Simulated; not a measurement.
# Co2P2N10, LDA: a self-consistent calculation at fixed positions

Program: an electronic-structure code (development build), plane waves with its own PAW datasets. The cell is a known structure type with other elements put in, at an estimated volume. It was generated, and needn't be a real material.

## Input

Lengths are in Å, energies in eV and positions fractional. Keys for the starting density, mixing and convergence are left out.

```yaml
crystal:
  lattice:
    - [3.697121, 3.60148125, 0.0]
    - [3.697121, -3.60148125, 0.0]
    - [3.45535003, 0.0, -6.40506675]
  atoms:
    - { symbol: Co, position: [0.7413, 0.2587, 0.5] }
    - { symbol: Co, position: [0.2587, 0.7413, 0.0] }
    - { symbol: P, position: [0.84884, 0.61936, 0.7769] }
    - { symbol: P, position: [0.61936, 0.84884, 0.2769] }
    - { symbol: "N", position: [0.06938, 0.41242, 0.2719] }
    - { symbol: "N", position: [0.41242, 0.06938, 0.7719] }
    - { symbol: "N", position: [0.91114, 0.87586, 0.5856] }
    - { symbol: "N", position: [0.87586, 0.91114, 0.0856] }
    - { symbol: "N", position: [0.09466, 0.54734, 0.8585] }
    - { symbol: "N", position: [0.54734, 0.09466, 0.3585] }
    - { symbol: "N", position: [0.7976, 0.3784, 0.72023] }
    - { symbol: "N", position: [0.3784, 0.7976, 0.22023] }
    - { symbol: "N", position: [0.5537, 0.5449, 0.9492] }
    - { symbol: "N", position: [0.5449, 0.5537, 0.4492] }
kpoints:
  mp_grid: { grid: [4, 4, 3], shift: [0.5, 0.5, 0.5] }
magnetization:
  spin_polarized: false
scf:
  occupations: { method: fermi_dirac }
  lower_state_search: "off"
hamiltonian:
  pseudopotentials: { kind: paw }
  xc: lda
basis:
  ecutwfc: 420
```

## Result

- Free energy: -15293.2249 eV per cell, -1092.3732 eV per atom (its zero depends on the PAW datasets)
- Energy extrapolated to zero smearing: -15293.0422 eV per cell
- Valence electrons: 94
- k-points at the start of the run: 16
- Spin: not polarised

Electrons near each atom are the smooth valence density's integral over a sphere (radii in Å: Co 1.39, P 1.39, N 1.02). The spheres may overlap, only waves up to 11 Å⁻¹ are summed, and the values aren't ionic charges.

| Atom | Electrons |
|---|---|
| Co 1 | 17.49 |
| Co 2 | 17.49 |
| P 3 | 9.23 |
| P 4 | 9.23 |
| N 5 | 4.34 |
| N 6 | 4.34 |
| N 7 | 4.90 |
| N 8 | 4.90 |
| N 9 | 4.81 |
| N 10 | 4.81 |
| N 11 | 4.90 |
| N 12 | 4.90 |
| N 13 | 4.93 |
| N 14 | 4.93 |

Long-wave Fourier components of the smooth valence density, as its integral over the cell times exp(-iG·r), in electrons:

| h k l | d, Å | Re | Im |
|---|---|---|---|
| 0 1 0 | 4.829 | -5.63 | 8.54 |
| 1 0 0 | 4.829 | -5.63 | 8.54 |
| 0 1 1 | 4.742 | 0.47 | 24.7 |
| 1 0 1 | 4.742 | -0.47 | -24.7 |
| 1 -1 0 | 3.602 | -28.9 | 0.00 |
| 0 1 -1 | 3.333 | -5.57 | 33.7 |
| 1 0 -1 | 3.333 | 5.57 | -33.7 |
| 1 1 0 | 3.254 | 21.2 | 0.42 |
| 0 1 2 | 3.247 | 1.21 | -5.27 |
| 1 0 2 | 3.247 | 1.21 | -5.27 |
| 0 0 2 | 3.203 | 16.5 | 5.39 |
| 1 1 2 | 3.149 | 39.9 | -0.36 |
| 1 -1 1 | 3.139 | 11.5 | 4.28 |
| 1 -1 -1 | 3.139 | -11.5 | 4.28 |

This state isn't known to be the ground state.
